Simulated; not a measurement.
# Se2Pt3Cs, PBE: a self-consistent calculation at fixed positions

Program: an electronic-structure code (development build), plane waves with its own PAW datasets. The cell is a known structure type with other elements put in, at an estimated volume, with no exact symmetry. It was generated, and needn't be a real material.

## Input

Lengths are in Å, energies in eV and positions fractional. Keys for the starting density, mixing and convergence are left out.

```yaml
crystal:
  lattice:
    - [6.07923106, 0.00025629, 0.00142295]
    - [-3.03939387, 5.26518765, -0.00107859]
    - [0.00116765, -0.00034733, 4.98673535]
  atoms:
    - { symbol: Se, position: [0.658625, 0.330651, 0.327451] }
    - { symbol: Se, position: [0.352627, 0.679165, 0.714206] }
    - { symbol: Pt, position: [0.494653, 0.987134, 0.994585] }
    - { symbol: Pt, position: [0.97836, 0.489737, 0.988642] }
    - { symbol: Pt, position: [0.478046, 0.484611, 0.997625] }
    - { symbol: Cs, position: [0.965686, 0.98213, 0.513675] }
kpoints:
  mp_grid: { grid: [4, 4, 4], shift: [0.0, 0.0, 0.5] }
magnetization:
  spin_polarized: false
scf:
  occupations: { method: cold, width: 0.0139 }
  lower_state_search: "off"
hamiltonian:
  pseudopotentials: { kind: paw }
  xc: pbe
basis:
  ecutwfc: 420
```

## Result

- Free energy: -54178.3016 eV per cell, -9029.7169 eV per atom (its zero depends on the PAW datasets)
- Energy extrapolated to zero smearing: -54178.3016 eV per cell
- Valence electrons: 95
- k-points at the start of the run: 32
- Spin: not polarised

Electrons near each atom are the smooth valence density's integral over a sphere (radii in Å: Se 1.40, Pt 1.40, Cs 1.40). The spheres may overlap, only waves up to 11 Å⁻¹ are summed, and the values aren't ionic charges.

| Atom | Electrons |
|---|---|
| Se 1 | 15.28 |
| Se 2 | 15.87 |
| Pt 3 | 17.14 |
| Pt 4 | 16.93 |
| Pt 5 | 17.07 |
| Cs 6 | 6.70 |

Long-wave Fourier components of the smooth valence density, as its integral over the cell times exp(-iG·r), in electrons:

| h k l | d, Å | Re | Im |
|---|---|---|---|
| 0 1 0 | 5.265 | -21.7 | -0.15 |
| 1 0 0 | 5.265 | -25.0 | 1.34 |
| 1 -1 0 | 5.265 | -22.0 | 0.94 |
| 0 0 1 | 4.987 | 29.2 | 3.51 |
| 1 -1 1 | 3.621 | -32.3 | 1.22 |
| 1 0 1 | 3.621 | 6.22 | -4.61 |
| 0 1 -1 | 3.621 | 7.20 | 1.24 |
| 0 1 1 | 3.620 | -32.4 | 0.90 |
| 1 0 -1 | 3.620 | -29.9 | -3.25 |
| 1 -1 -1 | 3.620 | 7.10 | 3.61 |
| 1 1 0 | 3.040 | 13.4 | -1.39 |
| 1 -2 0 | 3.040 | 13.9 | 2.64 |
| 2 -1 0 | 3.040 | 13.9 | -4.30 |
| 0 2 0 | 2.633 | 18.7 | 5.75 |

This state isn't known to be the ground state.
